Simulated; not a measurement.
# Cd4P6Br2, r2SCAN: a self-consistent calculation at fixed positions

Program: an electronic-structure code (development build), plane waves with its own PAW datasets. The cell is strained, with displaced atoms. It was generated, and needn't be a real material.

## Input

Lengths are in Å, energies in eV and positions fractional. Keys for the starting density, mixing and convergence are left out.

```yaml
crystal:
  lattice:
    - [4.044724, 4.541858, -0.007053]
    - [4.035155, -4.533353, -0.00088]
    - [1.354861, 0.006453, -7.410517]
  atoms:
    - { symbol: Cd, position: [0.188595, 0.830196, 0.013547] }
    - { symbol: Cd, position: [0.845277, 0.103452, 0.500575] }
    - { symbol: Cd, position: [0.631138, 0.372258, 0.919363] }
    - { symbol: Cd, position: [0.38707, 0.670267, 0.436788] }
    - { symbol: P, position: [0.162405, 0.089788, 0.66783] }
    - { symbol: P, position: [0.084419, 0.178486, 0.189217] }
    - { symbol: P, position: [0.036338, 0.496397, 0.976358] }
    - { symbol: P, position: [0.421042, 0.027158, 0.507329] }
    - { symbol: P, position: [0.421349, 0.353825, 0.216427] }
    - { symbol: P, position: [0.326707, 0.427172, 0.713008] }
    - { symbol: Br, position: [0.618026, 0.858289, 0.907835] }
    - { symbol: Br, position: [0.896816, 0.650185, 0.466483] }
kpoints:
  mp_grid: { grid: [3, 3, 3], shift: [0.0, 0.0, 0.0] }
magnetization:
  spin_polarized: false
scf:
  occupations: { method: tetrahedron }
  lower_state_search: "off"
hamiltonian:
  pseudopotentials: { kind: paw }
  xc: r2scan
basis:
  ecutwfc: 500
```

## Result

- Free energy: -43214.6718 eV per cell, -3601.2227 eV per atom (its zero depends on the PAW datasets)
- Valence electrons: 124
- k-points at the start of the run: 14
- Spin: not polarised

Electrons near each atom are the smooth valence density's integral over a sphere (radii in Å: Cd 1.40, P 1.39, Br 1.40). The spheres may overlap, only waves up to 11 Å⁻¹ are summed, and the values aren't ionic charges.

| Atom | Electrons |
|---|---|
| Cd 1 | 18.91 |
| Cd 2 | 18.80 |
| Cd 3 | 18.79 |
| Cd 4 | 18.96 |
| P 5 | 4.99 |
| P 6 | 4.51 |
| P 7 | 4.61 |
| P 8 | 4.95 |
| P 9 | 4.49 |
| P 10 | 4.57 |
| Br 11 | 6.14 |
| Br 12 | 6.11 |

Long-wave Fourier components of the smooth valence density, as its integral over the cell times exp(-iG·r), in electrons:

| h k l | d, Å | Re | Im |
|---|---|---|---|
| 0 0 1 | 7.409 | -2.47 | 2.91 |
| 1 0 0 | 5.984 | -8.01 | -6.25 |
| 0 1 0 | 5.973 | 1.13 | 5.54 |
| 1 0 1 | 5.003 | -12.8 | -10.1 |
| 0 1 1 | 4.991 | -0.66 | -1.01 |
| 1 -1 0 | 4.538 | -9.72 | 2.98 |
| 1 0 -1 | 4.372 | 7.83 | -3.30 |
| 0 1 -1 | 4.371 | -18.3 | 1.04 |
| 1 1 0 | 3.973 | 47.2 | -2.43 |
| 1 -1 1 | 3.872 | 1.62 | -43.5 |
| 1 -1 -1 | 3.867 | -16.2 | -45.5 |
| 1 1 1 | 3.799 | -0.47 | -3.37 |
| 0 0 2 | 3.705 | 51.2 | 20.6 |
| 1 0 2 | 3.363 | -8.05 | -15.0 |

This state isn't known to be the ground state.
